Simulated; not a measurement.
# Sn2Hf2Pd2, PBE: a self-consistent calculation at fixed positions

Program: an electronic-structure code (development build), plane waves with its own PAW datasets. The cell is strained, with displaced atoms. It was generated, and needn't be a real material.

## Input

Lengths are in Å, energies in eV and positions fractional. Keys for the starting density, mixing and convergence are left out.

```yaml
crystal:
  lattice:
    - [-3.180431, 0.00814, 3.286568]
    - [3.184775, 0.006617, 3.290912]
    - [-0.001523, 6.512304, 0.014757]
  atoms:
    - { symbol: Sn, position: [0.960716, 0.990641, 0.487732] }
    - { symbol: Sn, position: [0.487876, 0.4786, 0.98042] }
    - { symbol: Hf, position: [0.01216, 0.001195, 0.982016] }
    - { symbol: Hf, position: [0.480696, 0.492197, 0.497779] }
    - { symbol: Pd, position: [0.983079, 0.473303, 0.227121] }
    - { symbol: Pd, position: [0.519213, 0.961106, 0.735466] }
kpoints:
  mp_grid: { grid: [4, 4, 3], shift: [0.5, 0.0, 0.5] }
magnetization:
  spin_polarized: false
scf:
  occupations: { method: fermi_dirac }
  lower_state_search: "off"
hamiltonian:
  pseudopotentials: { kind: paw }
  xc: pbe
basis:
  ecutwfc: 420
```

## Result

- Free energy: -57440.5364 eV per cell, -9573.4227 eV per atom (its zero depends on the PAW datasets)
- Energy extrapolated to zero smearing: -57440.5297 eV per cell
- Valence electrons: 116
- k-points at the start of the run: 24
- Spin: not polarised

Electrons near each atom are the smooth valence density's integral over a sphere (radii in Å: Sn 1.40, Hf 1.40, Pd 1.40). The spheres may overlap, only waves up to 11 Å⁻¹ are summed, and the values aren't ionic charges.

| Atom | Electrons |
|---|---|
| Sn 1 | 12.35 |
| Sn 2 | 12.36 |
| Hf 3 | 23.81 |
| Hf 4 | 23.79 |
| Pd 5 | 17.45 |
| Pd 6 | 17.56 |

Long-wave Fourier components of the smooth valence density, as the integral over the cell of the density times exp(-iG·r), in electrons:

| h k l | d, Å | Re | Im |
|---|---|---|---|
| 0 0 1 | 6.512 | 0.65 | 2.96 |
| 0 1 0 | 4.577 | -0.13 | -0.90 |
| 1 0 0 | 4.571 | -0.17 | 0.97 |
| 0 1 1 | 3.750 | 11.5 | 25.1 |
| 1 0 1 | 3.748 | 23.4 | -28.2 |
| 0 1 -1 | 3.740 | 22.2 | -28.5 |
| 1 0 -1 | 3.735 | 22.9 | 23.9 |
| 1 1 0 | 3.289 | 28.9 | 1.11 |
| 0 0 2 | 3.256 | 29.0 | 2.28 |
| 1 -1 0 | 3.183 | 29.2 | 6.26 |
| 1 1 1 | 2.941 | -1.79 | -3.69 |
| 1 1 -1 | 2.930 | 1.17 | -7.00 |
| 1 -1 1 | 2.860 | -3.63 | -1.82 |
| 1 -1 -1 | 2.859 | 2.32 | -7.18 |

This state isn't known to be the ground state.
